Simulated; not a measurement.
# Te2Cl2S6Cu6, PBE: a self-consistent calculation at fixed positions

Program: an electronic-structure code (development build), plane waves with its own PAW datasets. The cell is disordered. It was generated, and needn't be a real material.

## Input

Lengths are in Å, energies in eV and positions fractional. Keys for the starting density, mixing and convergence are left out.

```yaml
crystal:
  lattice:
    - [6.046098, -1.227848, 0.680947]
    - [0.072116, 7.069075, 0.775192]
    - [-1.228956, -0.009828, 7.44041]
  atoms:
    - { symbol: Te, position: [0.405734, 0.70762, 0.674391] }
    - { symbol: Te, position: [0.45647, 0.024913, 0.914524] }
    - { symbol: Cl, position: [0.590447, 0.465607, 0.004267] }
    - { symbol: Cl, position: [0.7888, 0.054811, 0.170812] }
    - { symbol: S, position: [0.94483, 0.217891, 0.793396] }
    - { symbol: S, position: [0.921191, 0.566231, 0.678599] }
    - { symbol: S, position: [0.197346, 0.42422, 0.46566] }
    - { symbol: S, position: [0.852214, 0.39187, 0.262262] }
    - { symbol: S, position: [0.540633, 0.35489, 0.677422] }
    - { symbol: S, position: [0.429889, 0.672641, 0.249981] }
    - { symbol: Cu, position: [0.181435, 0.043148, 0.581848] }
    - { symbol: Cu, position: [0.325542, 0.199427, 0.224362] }
    - { symbol: Cu, position: [0.686309, 0.075257, 0.514467] }
    - { symbol: Cu, position: [0.967537, 0.761859, 0.344467] }
    - { symbol: Cu, position: [0.159198, 0.501258, 0.990539] }
    - { symbol: Cu, position: [0.983997, 0.859346, 0.951935] }
kpoints:
  mp_grid: { grid: [3, 3, 3], shift: [0.5, 0.0, 0.5] }
magnetization:
  spin_polarized: false
scf:
  occupations: { method: fermi_dirac }
  lower_state_search: "off"
hamiltonian:
  pseudopotentials: { kind: paw }
  xc: pbe
basis:
  ecutwfc: 420
```

## Result

- Free energy: -61271.7344 eV per cell, -3829.4834 eV per atom (its zero depends on the PAW datasets)
- Energy extrapolated to zero smearing: -61271.5686 eV per cell
- Valence electrons: 196
- k-points at the start of the run: 14
- Spin: not polarised

Electrons near each atom are the smooth valence density's integral over a sphere (radii in Å: Te 1.40, Cl 1.28, S 1.32, Cu 1.40). The spheres may overlap, only waves up to 11 Å⁻¹ are summed, and the values aren't ionic charges.

| Atom | Electrons |
|---|---|
| Te 1 | 13.92 |
| Te 2 | 13.90 |
| Cl 3 | 6.14 |
| Cl 4 | 6.15 |
| S 5 | 5.05 |
| S 6 | 5.03 |
| S 7 | 5.04 |
| S 8 | 5.03 |
| S 9 | 5.10 |
| S 10 | 4.96 |
| Cu 11 | 18.08 |
| Cu 12 | 17.97 |
| Cu 13 | 18.01 |
| Cu 14 | 17.97 |
| Cu 15 | 18.04 |
| Cu 16 | 17.97 |

Long-wave Fourier components of the smooth valence density, as its integral over the cell times exp(-iG·r), in electrons:

| h k l | d, Å | Re | Im |
|---|---|---|---|
| 0 0 1 | 7.496 | 0.71 | 1.52 |
| 0 1 0 | 6.969 | 25.9 | 1.96 |
| 1 0 0 | 6.108 | 12.9 | -25.0 |
| 0 1 1 | 5.372 | -27.2 | 10.4 |
| 1 -1 0 | 5.040 | -0.17 | -15.5 |
| 0 1 -1 | 4.873 | -11.3 | -0.97 |
| 1 0 -1 | 4.813 | 1.81 | -1.29 |
| 1 0 1 | 4.661 | 8.88 | -20.1 |
| 1 -1 -1 | 4.385 | 14.4 | 14.4 |
| 1 1 0 | 4.248 | -7.86 | 34.8 |
| 1 -1 1 | 4.006 | -13.4 | -14.1 |
| 1 1 1 | 3.755 | 14.0 | 33.0 |
| 0 0 2 | 3.748 | 21.3 | -0.72 |
| 1 1 -1 | 3.639 | -32.3 | -4.58 |

This state isn't known to be the ground state.
